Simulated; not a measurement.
# IrCs2F6, r2SCAN: a self-consistent calculation at fixed positions

Program: an electronic-structure code (development build), plane waves with its own PAW datasets. The cell is strained, with displaced atoms. It was generated, and needn't be a real material.

## Input

Lengths are in Å, energies in eV and positions fractional. Keys for the starting density, mixing and convergence are left out.

```yaml
crystal:
  lattice:
    - [6.47934, 0.145051, -0.229364]
    - [-3.114052, 5.36963, 0.094748]
    - [-0.184032, -0.018469, 5.18567]
  atoms:
    - { symbol: Ir, position: [0.005832, 0.009275, 0.517297] }
    - { symbol: Cs, position: [0.651129, 0.317124, 0.218247] }
    - { symbol: Cs, position: [0.305197, 0.63178, 0.735422] }
    - { symbol: F, position: [0.140616, 0.298691, 0.283688] }
    - { symbol: F, position: [0.680617, 0.844499, 0.304308] }
    - { symbol: F, position: [0.139721, 0.841056, 0.25896] }
    - { symbol: F, position: [0.298514, 0.142852, 0.714752] }
    - { symbol: F, position: [0.853432, 0.70316, 0.683855] }
    - { symbol: F, position: [0.872368, 0.153292, 0.717991] }
kpoints:
  mp_grid: { grid: [3, 4, 4], shift: [0.5, 0.5, 0.0] }
magnetization:
  spin_polarized: false
scf:
  occupations: { method: fermi_dirac }
  lower_state_search: "off"
hamiltonian:
  pseudopotentials: { kind: paw }
  xc: r2scan
basis:
  ecutwfc: 500
```

## Result

- Free energy: -28182.6736 eV per cell, -3131.4082 eV per atom (its zero depends on the PAW datasets)
- Energy extrapolated to zero smearing: -28182.5439 eV per cell
- Valence electrons: 77
- k-points at the start of the run: 24
- Spin: not polarised

Electrons near each atom are the smooth valence density's integral over a sphere (radii in Å: Ir 1.40, Cs 1.40, F 0.96). The spheres may overlap, only waves up to 11 Å⁻¹ are summed, and the values aren't ionic charges.

| Atom | Electrons |
|---|---|
| Ir 1 | 16.34 |
| Cs 2 | 6.68 |
| Cs 3 | 6.69 |
| F 4 | 6.71 |
| F 5 | 6.68 |
| F 6 | 6.66 |
| F 7 | 6.75 |
| F 8 | 6.75 |
| F 9 | 6.75 |

Long-wave Fourier components of the smooth valence density, as the integral over the cell of the density times exp(-iG·r), in electrons:

| h k l | d, Å | Re | Im |
|---|---|---|---|
| 1 0 0 | 5.669 | 20.5 | -1.86 |
| 1 -1 0 | 5.449 | 19.2 | 1.00 |
| 0 1 0 | 5.438 | 18.4 | -1.32 |
| 0 0 1 | 5.176 | -22.2 | 1.08 |
| 1 0 -1 | 3.951 | -15.1 | -3.43 |
| 1 -1 -1 | 3.864 | -15.4 | -4.47 |
| 0 1 -1 | 3.758 | -14.6 | -2.27 |
| 0 1 1 | 3.740 | -11.8 | -0.66 |
| 1 0 1 | 3.705 | -13.3 | 2.04 |
| 1 -1 1 | 3.650 | -14.7 | 0.51 |
| 2 -1 0 | 3.231 | 7.28 | 1.03 |
| 1 1 0 | 3.224 | 6.51 | -0.51 |
| 1 -2 0 | 3.103 | 6.17 | -0.06 |
| 2 0 0 | 2.834 | -5.11 | -2.56 |

This state isn't known to be the ground state.
